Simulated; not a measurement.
# YbO3H3, PBE: a self-consistent calculation at fixed positions

Program: an electronic-structure code (development build), plane waves with its own PAW datasets. The system is an isolated atom, molecule or cluster in a periodic box.

## Input

Lengths are in Å, energies in eV and positions fractional. Keys for the starting density, mixing and convergence are left out.

```yaml
crystal:
  lattice:
    - [14.356255, 0.0, 0.0]
    - [0.0, 14.356255, 0.0]
    - [0.0, 0.0, 14.356255]
  atoms:
    - { symbol: Yb, position: [0.5, 0.5, 0.5], spin: 1 }
    - { symbol: O, position: [0.664820546, 0.5, 0.5] }
    - { symbol: O, position: [0.5, 0.664820546, 0.5] }
    - { symbol: O, position: [0.335179454, 0.5, 0.5] }
    - { symbol: H, position: [0.5, 0.347455029, 0.5] }
    - { symbol: H, position: [0.5, 0.5, 0.652544971] }
    - { symbol: H, position: [0.5, 0.5, 0.347455029] }
kpoints:
  mp_grid: { grid: [1, 1, 1], shift: [0.0, 0.0, 0.0] }
magnetization:
  spin_polarized: true
scf:
  occupations: { method: fermi_dirac }
hamiltonian:
  pseudopotentials: { kind: paw }
  xc: pbe
basis:
  ecutwfc: 420
```

## Result

- Free energy: -15529.7099 eV per cell, -2218.5300 eV per atom (its zero depends on the PAW datasets)
- Energy extrapolated to zero smearing: -15529.6064 eV per cell
- Valence electrons: 45
- k-points at the start of the run: 1
- Spin: collinear
- Total spin moment of the cell: about 3.0 μB

Electrons near each atom are the smooth valence density's integral over a sphere (radii in Å: Yb 1.40, O 0.95, H 0.66). The spheres may overlap, only waves up to 11 Å⁻¹ are summed, and the values aren't ionic charges. The spin moments are the program's own, from other spheres that don't overlap.

| Atom | Electrons | Spin moment, μB |
|---|---|---|
| Yb 1 | 21.92 | 0.43 |
| O 2 | 5.20 | 1.29 |
| O 3 | 5.19 | 1.25 |
| O 4 | 5.20 | 1.29 |
| H 5 | 0.49 | -0.57 |
| H 6 | 0.51 | -0.33 |
| H 7 | 0.51 | -0.33 |

Long-wave Fourier components of the smooth valence density, as its integral over the cell times exp(-iG·r), in electrons:

| h k l | d, Å | Re | Im |
|---|---|---|---|
| 0 0 1 | 14.356 | -43.3 | 0.00 |
| 0 1 0 | 14.356 | -40.8 | 4.46 |
| 1 0 0 | 14.356 | -38.1 | 0.00 |
| 0 1 1 | 10.151 | 39.2 | -4.40 |
| 0 1 -1 | 10.151 | 39.2 | -4.40 |
| 1 0 1 | 10.151 | 36.6 | 0.00 |
| 1 0 -1 | 10.151 | 36.6 | 0.00 |
| 1 1 0 | 10.151 | 34.1 | -4.39 |
| 1 -1 0 | 10.151 | 34.1 | 4.39 |
| 1 1 1 | 8.289 | -32.7 | 4.33 |
| 1 1 -1 | 8.289 | -32.7 | 4.33 |
| 1 -1 1 | 8.289 | -32.7 | -4.33 |
| 1 -1 -1 | 8.289 | -32.7 | -4.33 |
| 0 0 2 | 7.178 | 39.2 | 0.00 |

This state isn't known to be the ground state.
